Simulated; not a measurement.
# V2Ru2, PBE with spin-orbit coupling: a self-consistent calculation at fixed positions

Program: an electronic-structure code (development build), plane waves with its own PAW datasets. The cell is strained, with displaced atoms. It was generated, and needn't be a real material.

## Input

Lengths are in Å, energies in eV and positions fractional. Keys for the starting density, mixing and convergence are left out.

```yaml
crystal:
  lattice:
    - [5.96874, -0.039485, 0.000866]
    - [-0.019742, 2.979175, 0.000892]
    - [0.00046, 0.000947, 3.165557]
  atoms:
    - { symbol: V, position: [0.257795, 0.515894, 0.471959] }
    - { symbol: V, position: [0.704239, 0.480511, 0.505136] }
    - { symbol: Ru, position: [0.995601, 0.002344, 0.033616] }
    - { symbol: Ru, position: [0.512486, 0.972624, 0.962782] }
kpoints:
  mp_grid: { grid: [3, 6, 6], shift: [0.5, 0.5, 0.5] }
magnetization:
  noncollinear: true
  spin_orbit: true
scf:
  occupations: { method: fermi_dirac }
hamiltonian:
  pseudopotentials: { kind: paw_fr }
  xc: pbe
basis:
  ecutwfc: 420
```

## Result

- Free energy: -17585.9285 eV per cell, -4396.4821 eV per atom (its zero depends on the PAW datasets)
- Energy extrapolated to zero smearing: -17585.8377 eV per cell
- Valence electrons: 58
- k-points at the start of the run: 54
- Spin: spinor wavefunctions, with every site's spin moment under 0.01 μB

Electrons near each atom are the smooth valence density's integral over a sphere (radii in Å: V 1.40, Ru 1.40). The spheres may overlap, only waves up to 11 Å⁻¹ are summed, and the values aren't ionic charges.

| Atom | Electrons |
|---|---|
| V 1 | 12.41 |
| V 2 | 12.67 |
| Ru 3 | 15.13 |
| Ru 4 | 15.55 |

Long-wave Fourier components of the smooth valence density, as its integral over the cell times exp(-iG·r), in electrons:

| h k l | d, Å | Re | Im |
|---|---|---|---|
| 1 0 0 | 5.968 | -3.74 | 1.02 |
| 0 0 1 | 3.166 | 2.56 | -1.02 |
| 2 0 0 | 2.984 | 3.88 | -4.73 |
| 0 1 0 | 2.979 | 2.54 | 1.33 |
| 1 0 1 | 2.797 | 0.95 | -2.90 |
| 1 0 -1 | 2.796 | 4.44 | 5.13 |
| 1 -1 0 | 2.680 | 1.12 | 2.59 |
| 1 1 0 | 2.651 | 4.15 | -0.17 |
| 2 0 1 | 2.172 | 24.4 | 3.18 |
| 2 0 -1 | 2.171 | 23.4 | 1.08 |
| 0 1 1 | 2.170 | 24.7 | 2.15 |
| 0 1 -1 | 2.169 | 25.0 | 0.13 |
| 2 -1 0 | 2.122 | 23.7 | 1.05 |
| 2 1 0 | 2.095 | 22.7 | 3.00 |

This state isn't known to be the ground state.
